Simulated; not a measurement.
# Ca2In4Hg8, PBE: a self-consistent calculation at fixed positions

Program: an electronic-structure code (development build), plane waves with its own PAW datasets. The cell is a known structure type with other elements put in, at an estimated volume. It was generated, and needn't be a real material.

## Input

Lengths are in Å, energies in eV and positions fractional. Keys for the starting density, mixing and convergence are left out.

```yaml
crystal:
  lattice:
    - [0.0, 5.676604, 5.676604]
    - [5.676604, 0.0, 5.676604]
    - [5.676604, 5.676604, 0.0]
  atoms:
    - { symbol: Ca, position: [0.0, 0.0, 0.0] }
    - { symbol: Ca, position: [0.25, 0.25, 0.25] }
    - { symbol: In, position: [0.625, 0.625, 0.625] }
    - { symbol: In, position: [0.125, 0.625, 0.625] }
    - { symbol: In, position: [0.625, 0.625, 0.125] }
    - { symbol: In, position: [0.625, 0.125, 0.625] }
    - { symbol: Hg, position: [0.393, 0.393, 0.393] }
    - { symbol: Hg, position: [0.429, 0.857, 0.857] }
    - { symbol: Hg, position: [0.393, 0.393, 0.821] }
    - { symbol: Hg, position: [0.857, 0.429, 0.857] }
    - { symbol: Hg, position: [0.821, 0.393, 0.393] }
    - { symbol: Hg, position: [0.857, 0.857, 0.857] }
    - { symbol: Hg, position: [0.393, 0.821, 0.393] }
    - { symbol: Hg, position: [0.857, 0.857, 0.429] }
kpoints:
  mp_grid: { grid: [3, 3, 3], shift: [0.0, 0.0, 0.0] }
magnetization:
  spin_polarized: false
scf:
  occupations: { method: fermi_dirac }
  lower_state_search: "off"
hamiltonian:
  pseudopotentials: { kind: paw }
  xc: pbe
basis:
  ecutwfc: 420
```

## Result

- Free energy: -136526.2273 eV per cell, -9751.8734 eV per atom (its zero depends on the PAW datasets)
- Energy extrapolated to zero smearing: -136526.1223 eV per cell
- Valence electrons: 232
- k-points at the start of the run: 4
- Spin: not polarised

Electrons near each atom are the smooth valence density's integral over a sphere (radii in Å: Ca 1.40, In 1.40, Hg 1.40). The spheres may overlap, only waves up to 11 Å⁻¹ are summed, and the values aren't ionic charges.

| Atom | Electrons |
|---|---|
| Ca 1 | 8.53 |
| Ca 2 | 8.53 |
| In 3 | 11.81 |
| In 4 | 11.81 |
| In 5 | 11.81 |
| In 6 | 11.81 |
| Hg 7 | 18.80 |
| Hg 8 | 18.80 |
| Hg 9 | 18.80 |
| Hg 10 | 18.80 |
| Hg 11 | 18.80 |
| Hg 12 | 18.80 |
| Hg 13 | 18.80 |
| Hg 14 | 18.80 |

Long-wave Fourier components of the smooth valence density, as its integral over the cell times exp(-iG·r), in electrons:

| h k l | d, Å | Re | Im |
|---|---|---|---|
| 0 0 1 | 6.555 | -24.6 | 24.6 |
| 0 1 0 | 6.555 | -24.6 | 24.6 |
| 1 0 0 | 6.555 | -24.6 | 24.6 |
| 1 1 1 | 6.555 | -24.6 | -24.6 |
| 0 1 -1 | 4.014 | 19.6 | 0.00 |
| 1 0 -1 | 4.014 | 19.6 | 0.00 |
| 1 1 2 | 4.014 | 19.6 | 0.00 |
| 1 2 1 | 4.014 | 19.6 | 0.00 |
| 1 -1 0 | 4.014 | 19.6 | 0.00 |
| 2 1 1 | 4.014 | 19.6 | 0.00 |
| 0 1 2 | 3.423 | 13.3 | 13.3 |
| 0 2 1 | 3.423 | 13.3 | 13.3 |
| 1 0 2 | 3.423 | 13.3 | 13.3 |
| 1 1 -1 | 3.423 | 13.3 | -13.3 |

This state isn't known to be the ground state.
